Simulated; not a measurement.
# SbHBr2, PBE: a self-consistent calculation at fixed positions

Program: an electronic-structure code (development build), plane waves with its own PAW datasets. The system is an isolated atom, molecule or cluster in a periodic box.

## Input

Lengths are in Å, energies in eV and positions fractional. Keys for the starting density, mixing and convergence are left out.

```yaml
crystal:
  lattice:
    - [12.152483, 0.0, 0.0]
    - [0.0, 13.515939, 0.0]
    - [0.0, 0.0, 12.250277]
  atoms:
    - { symbol: Sb, position: [0.491297524, 0.457406103, 0.525769101] }
    - { symbol: H, position: [0.602720165, 0.407574183, 0.605891639] }
    - { symbol: Br, position: [0.397279835, 0.357203186, 0.394108361] }
    - { symbol: Br, position: [0.446993386, 0.642796814, 0.554159335] }
kpoints:
  mp_grid: { grid: [1, 1, 1], shift: [0.0, 0.0, 0.0] }
magnetization:
  spin_polarized: false
scf:
  occupations: { method: gaussian, width: 0.0684 }
  lower_state_search: "off"
hamiltonian:
  pseudopotentials: { kind: paw }
  xc: pbe
basis:
  ecutwfc: 420
```

## Result

- Free energy: -12065.1592 eV per cell, -3016.2898 eV per atom (its zero depends on the PAW datasets)
- Energy extrapolated to zero smearing: -12065.1310 eV per cell
- Valence electrons: 30
- k-points at the start of the run: 1
- Spin: not polarised

Electrons near each atom are the smooth valence density's integral over a sphere (radii in Å: Sb 1.40, H 0.66, Br 1.40). The spheres may overlap, only waves up to 11 Å⁻¹ are summed, and the values aren't ionic charges.

| Atom | Electrons |
|---|---|
| Sb 1 | 13.07 |
| H 2 | 0.63 |
| Br 3 | 6.10 |
| Br 4 | 6.01 |

Long-wave Fourier components of the smooth valence density, as its integral over the cell times exp(-iG·r), in electrons:

| h k l | d, Å | Re | Im |
|---|---|---|---|
| 0 1 0 | 13.516 | -23.0 | -4.24 |
| 0 0 1 | 12.250 | -26.4 | 1.04 |
| 1 0 0 | 12.152 | -26.6 | -6.41 |
| 0 1 1 | 9.077 | 16.8 | 1.63 |
| 0 1 -1 | 9.077 | 24.5 | 4.70 |
| 1 1 0 | 9.037 | 19.6 | 7.23 |
| 1 -1 0 | 9.037 | 22.0 | 0.72 |
| 1 0 1 | 8.627 | 21.8 | 3.70 |
| 1 0 -1 | 8.627 | 25.6 | 6.82 |
| 1 1 1 | 7.272 | -13.9 | -1.56 |
| 1 1 -1 | 7.272 | -22.3 | -10.0 |
| 1 -1 1 | 7.272 | -21.3 | -1.47 |
| 1 -1 -1 | 7.272 | -17.7 | -0.17 |
| 0 2 0 | 6.758 | 8.90 | 7.39 |

This state isn't known to be the ground state.
